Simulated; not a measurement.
# CaAl2Ge2Ba2H2I2, r2SCAN: a self-consistent calculation at fixed positions

Program: an electronic-structure code (development build), plane waves with its own PAW datasets. The cell is a stack of two films. It was generated, and needn't be a real material.

## Input

Lengths are in Å, energies in eV and positions fractional. Keys for the starting density, mixing and convergence are left out.

```yaml
crystal:
  lattice:
    - [7.426791, -0.100193, -0.098652]
    - [0.059967, -4.543641, 0.04919]
    - [-0.118963, -0.099106, 9.208341]
  atoms:
    - { symbol: Ca, position: [0.416691, 0.915464, 0.298131] }
    - { symbol: Al, position: [0.033902, 0.912961, 0.049215] }
    - { symbol: Al, position: [0.772268, 0.424928, 0.18064] }
    - { symbol: Ge, position: [0.68313, 0.923887, 0.063357] }
    - { symbol: Ge, position: [0.145348, 0.45557, 0.175359] }
    - { symbol: Ba, position: [0.330845, 0.988913, 0.845137] }
    - { symbol: Ba, position: [0.94416, 0.499551, 0.561128] }
    - { symbol: H, position: [0.148399, 0.489343, 0.849521] }
    - { symbol: H, position: [0.134874, 0.961741, 0.547055] }
    - { symbol: I, position: [0.824605, 0.988822, 0.835837] }
    - { symbol: I, position: [0.479774, 0.48428, 0.552262] }
kpoints:
  mp_grid: { grid: [3, 4, 2], shift: [0.0, 0.5, 0.0] }
magnetization:
  spin_polarized: false
scf:
  occupations: { method: fermi_dirac }
  lower_state_search: "off"
hamiltonian:
  pseudopotentials: { kind: paw }
  xc: r2scan
basis:
  ecutwfc: 500
```

## Result

- Free energy: -38528.8777 eV per cell, -3502.6252 eV per atom (its zero depends on the PAW datasets)
- Energy extrapolated to zero smearing: -38528.8529 eV per cell
- Valence electrons: 100
- k-points at the start of the run: 12
- Spin: not polarised

Electrons near each atom are the smooth valence density's integral over a sphere (radii in Å: Ca 1.40, Al 1.40, Ge 1.40, Ba 1.40, H 0.66, I 1.40). The spheres may overlap, only waves up to 11 Å⁻¹ are summed, and the values aren't ionic charges.

| Atom | Electrons |
|---|---|
| Ca 1 | 8.32 |
| Al 2 | 2.18 |
| Al 3 | 1.90 |
| Ge 4 | 13.27 |
| Ge 5 | 12.85 |
| Ba 6 | 7.38 |
| Ba 7 | 7.32 |
| H 8 | 0.61 |
| H 9 | 0.61 |
| I 10 | 15.32 |
| I 11 | 15.17 |

Long-wave Fourier components of the smooth valence density, as its integral over the cell times exp(-iG·r), in electrons:

| h k l | d, Å | Re | Im |
|---|---|---|---|
| 0 0 1 | 9.204 | 8.71 | 1.30 |
| 1 0 0 | 7.423 | -5.75 | 4.81 |
| 1 0 -1 | 5.855 | 23.3 | 8.17 |
| 1 0 1 | 5.704 | -0.64 | 12.8 |
| 0 0 2 | 4.602 | 2.23 | -10.5 |
| 0 1 0 | 4.542 | 5.07 | 6.10 |
| 0 1 1 | 4.109 | 29.6 | 13.8 |
| 0 1 -1 | 4.037 | 26.1 | -5.06 |
| 1 0 -2 | 3.959 | -7.21 | 9.44 |
| 1 1 0 | 3.922 | -9.51 | 14.8 |
| 1 0 2 | 3.865 | -11.6 | 10.9 |
| 1 -1 0 | 3.828 | 1.09 | 24.5 |
| 2 0 0 | 3.711 | -1.57 | 4.56 |
| 1 1 1 | 3.614 | -20.7 | 31.2 |

This state isn't known to be the ground state.
